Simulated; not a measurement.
# Br2K2F8, PBE: a self-consistent calculation at fixed positions

Program: an electronic-structure code (development build), plane waves with its own PAW datasets. The cell is a known structure type with other elements put in, then strained and with its atoms displaced. It was generated, and needn't be a real material.

## Input

Lengths are in Å, energies in eV and positions fractional. Keys for the starting density, mixing and convergence are left out.

```yaml
crystal:
  lattice:
    - [-0.04396, 6.094102, -0.027027]
    - [6.002754, -0.04396, -0.029287]
    - [3.008331, 3.051771, -6.033971]
  atoms:
    - { symbol: Br, position: [0.495919, 0.993804, 0.004398] }
    - { symbol: Br, position: [0.986304, 0.503338, 0.991242] }
    - { symbol: K, position: [0.272561, 0.272566, 0.479231] }
    - { symbol: K, position: [0.763528, 0.756865, 0.505856] }
    - { symbol: F, position: [0.790726, 0.271057, 0.779798] }
    - { symbol: F, position: [0.275691, 0.452196, 0.773823] }
    - { symbol: F, position: [0.442897, 0.951242, 0.759338] }
    - { symbol: F, position: [0.947592, 0.759884, 0.787453] }
    - { symbol: F, position: [0.724865, 0.559493, 0.224015] }
    - { symbol: F, position: [0.216765, 0.713696, 0.245412] }
    - { symbol: F, position: [0.041313, 0.217979, 0.248744] }
    - { symbol: F, position: [0.535102, 0.045425, 0.229241] }
kpoints:
  mp_grid: { grid: [4, 4, 3], shift: [0.5, 0.5, 0.0] }
magnetization:
  spin_polarized: false
scf:
  occupations: { method: fermi_dirac }
  lower_state_search: "off"
hamiltonian:
  pseudopotentials: { kind: paw }
  xc: pbe
basis:
  ecutwfc: 420
```

## Result

- Free energy: -15106.1034 eV per cell, -1258.8420 eV per atom (its zero depends on the PAW datasets)
- Energy extrapolated to zero smearing: -15106.1034 eV per cell
- Valence electrons: 88
- k-points at the start of the run: 24
- Spin: not polarised

Electrons near each atom are the smooth valence density's integral over a sphere (radii in Å: Br 1.40, K 1.40, F 0.96). The spheres may overlap, only waves up to 11 Å⁻¹ are summed, and the values aren't ionic charges.

| Atom | Electrons |
|---|---|
| Br 1 | 6.19 |
| Br 2 | 6.52 |
| K 3 | 7.83 |
| K 4 | 7.82 |
| F 5 | 6.63 |
| F 6 | 6.64 |
| F 7 | 6.61 |
| F 8 | 6.72 |
| F 9 | 6.65 |
| F 10 | 6.64 |
| F 11 | 6.63 |
| F 12 | 6.64 |

Long-wave Fourier components of the smooth valence density, as its integral over the cell times exp(-iG·r), in electrons:

| h k l | d, Å | Re | Im |
|---|---|---|---|
| 0 0 1 | 6.005 | 2.07 | -0.87 |
| 1 0 1 | 5.454 | -0.38 | 2.31 |
| 1 0 0 | 5.415 | 0.52 | -0.23 |
| 0 1 1 | 5.390 | -0.88 | -0.07 |
| 0 1 0 | 5.348 | -1.15 | 0.80 |
| 1 -1 0 | 4.308 | -9.02 | -0.33 |
| 1 1 1 | 4.245 | -8.21 | -1.84 |
| 1 -1 -1 | 3.501 | -18.5 | 0.16 |
| 1 -1 1 | 3.499 | -19.1 | -2.64 |
| 1 1 2 | 3.488 | -18.9 | 3.91 |
| 1 1 0 | 3.445 | -20.3 | 1.15 |
| 1 0 2 | 3.360 | 1.90 | 5.45 |
| 0 1 2 | 3.346 | 1.69 | -1.26 |
| 1 0 -1 | 3.332 | 1.38 | 1.16 |

This state isn't known to be the ground state.
